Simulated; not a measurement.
# Eu2Si4Pd4, PBE +U: a self-consistent calculation at fixed positions

Program: an electronic-structure code (development build), plane waves with its own PAW datasets. The cell is a known structure type with other elements put in, at an estimated volume. It was generated, and needn't be a real material.

## Input

Lengths are in Å, energies in eV and positions fractional. Keys for the starting density, mixing and convergence are left out.

```yaml
crystal:
  lattice:
    - [2.12501703, 6.37505109, -5.01221265]
    - [4.25003406, 0.0, 0.0]
    - [-2.12501703, 2.12501703, 5.01221265]
  atoms:
    - { symbol: Eu, position: [0.0, 0.0, 0.0] }
    - { symbol: Eu, position: [0.5, 0.0, 0.5] }
    - { symbol: Si, position: [0.3125, 0.375, 0.0625] }
    - { symbol: Si, position: [0.8125, 0.375, 0.5625] }
    - { symbol: Si, position: [0.1875, 0.625, 0.4375] }
    - { symbol: Si, position: [0.6875, 0.625, 0.9375] }
    - { symbol: Pd, position: [0.125, 0.25, 0.625] }
    - { symbol: Pd, position: [0.625, 0.25, 0.125] }
    - { symbol: Pd, position: [0.375, 0.75, 0.875] }
    - { symbol: Pd, position: [0.875, 0.75, 0.375] }
kpoints:
  mp_grid: { grid: [3, 5, 4], shift: [0.0, 0.5, 0.0] }
magnetization:
  spin_polarized: true
scf:
  occupations: { method: fermi_dirac }
hamiltonian:
  pseudopotentials: { kind: paw }
  xc: pbe
  hubbard: { projectors: atomic, sites: [{ species: Eu, l: f, u_eff: 3.95 }] }
basis:
  ecutwfc: 420
```

## Result

- Free energy: -47975.1287 eV per cell, -4797.5129 eV per atom (its zero depends on the PAW datasets)
- Energy extrapolated to zero smearing: -47975.0171 eV per cell
- Valence electrons: 122
- k-points at the start of the run: 31
- Spin: collinear
- Total spin moment of the cell: about 14.2 μB

Electrons near each atom are the smooth valence density's integral over a sphere (radii in Å: Eu 1.40, Si 1.40, Pd 1.40). The spheres may overlap, only waves up to 11 Å⁻¹ are summed, and the values aren't ionic charges. The spin moments are the program's own, from other spheres that don't overlap.

| Atom | Electrons | Spin moment, μB |
|---|---|---|
| Eu 1 | 14.86 | 6.84 |
| Eu 2 | 14.86 | 6.84 |
| Si 3 | 3.56 | 0.00 |
| Si 4 | 3.56 | 0.00 |
| Si 5 | 3.56 | 0.00 |
| Si 6 | 3.56 | 0.00 |
| Pd 7 | 17.50 | 0.02 |
| Pd 8 | 17.50 | 0.02 |
| Pd 9 | 17.50 | 0.02 |
| Pd 10 | 17.50 | 0.02 |

Long-wave Fourier components of the smooth valence density, as its integral over the cell times exp(-iG·r), in electrons:

| h k l | d, Å | Re | Im |
|---|---|---|---|
| 1 0 -1 | 5.012 | -34.0 | 0.00 |
| 1 0 1 | 3.913 | 18.4 | 0.00 |
| 2 0 0 | 3.913 | 18.4 | 0.00 |
| 0 1 0 | 3.913 | 18.4 | 0.00 |
| 1 1 -1 | 3.913 | 18.4 | 0.00 |
| 1 -1 1 | 3.005 | -22.9 | 0.00 |
| 2 1 0 | 3.005 | -22.9 | 0.00 |
| 0 0 2 | 2.627 | 19.0 | 0.00 |
| 1 -1 -1 | 2.627 | 19.0 | 0.00 |
| 3 0 -1 | 2.627 | 19.0 | 0.00 |
| 2 1 -2 | 2.627 | 19.0 | 0.00 |
| 0 1 -2 | 2.577 | 57.4 | 0.00 |
| 1 1 1 | 2.577 | 57.4 | 0.00 |
| 2 -1 0 | 2.577 | 57.4 | 0.00 |

This state isn't known to be the ground state.
